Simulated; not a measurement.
# Mn2Se4, B3LYP5: a self-consistent calculation at fixed positions

Program: an electronic-structure code (development build), plane waves with its own PAW datasets. The cell is a known structure type with other elements put in, at an estimated volume. It was generated, and needn't be a real material.

## Input

Lengths are in Å, energies in eV and positions fractional. Keys for the starting density, mixing and convergence are left out.

```yaml
crystal:
  lattice:
    - [6.337912, 0.0, 0.0]
    - [0.0, 6.337912, 0.0]
    - [0.0, 0.0, 3.612349]
  atoms:
    - { symbol: Mn, position: [0.0, 0.0, 0.0] }
    - { symbol: Mn, position: [0.5, 0.5, 0.5] }
    - { symbol: Se, position: [0.3, 0.3, 0.0] }
    - { symbol: Se, position: [0.2, 0.8, 0.5] }
    - { symbol: Se, position: [0.7, 0.7, 0.0] }
    - { symbol: Se, position: [0.8, 0.2, 0.5] }
kpoints:
  mp_grid: { grid: [2, 2, 3], shift: [0, 0, 0] }
magnetization:
  spin_polarized: false
scf:
  occupations: { method: fermi_dirac }
hamiltonian:
  pseudopotentials: { kind: paw }
  xc: b3lyp5
basis:
  ecutwfc: 420
```

## Result

The hybrid ran on the mesh above. Its free energy and density were then corrected to a 3×3×5 mesh, by adding the change that a BLYP run showed between the two meshes.

- Free energy: -29702.1128 eV per cell, -4950.3521 eV per atom (its zero depends on the PAW datasets)
- Valence electrons: 94
- k-points at the start of the run: 6
- Spin: not polarised

Electrons near each atom are the smooth valence density's integral over a sphere (radii in Å: Mn 1.40, Se 1.40). The spheres may overlap, only waves up to 11 Å⁻¹ are summed, and the values aren't ionic charges.

| Atom | Electrons |
|---|---|
| Mn 1 | 14.25 |
| Mn 2 | 14.25 |
| Se 3 | 14.86 |
| Se 4 | 14.86 |
| Se 5 | 14.86 |
| Se 6 | 14.86 |

Long-wave Fourier components of the smooth valence density, as its integral over the cell times exp(-iG·r), in electrons:

| h k l | d, Å | Re | Im |
|---|---|---|---|
| 1 1 0 | 4.482 | 29.8 | 0.00 |
| 1 -1 0 | 4.482 | 29.8 | 0.00 |
| 0 2 0 | 3.169 | -14.9 | 0.00 |
| 2 0 0 | 3.169 | -14.9 | 0.00 |
| 0 1 1 | 3.138 | 7.41 | 0.00 |
| 0 1 -1 | 3.138 | 7.41 | 0.00 |
| 1 0 1 | 3.138 | 7.41 | 0.00 |
| 1 0 -1 | 3.138 | 7.41 | 0.00 |
| 1 2 0 | 2.834 | 23.6 | 0.00 |
| 1 -2 0 | 2.834 | -23.6 | 0.00 |
| 2 1 0 | 2.834 | 23.6 | 0.00 |
| 2 -1 0 | 2.834 | -23.6 | 0.00 |
| 1 1 1 | 2.812 | -37.5 | 0.00 |
| 1 1 -1 | 2.812 | -37.5 | 0.00 |

This state isn't known to be the ground state.
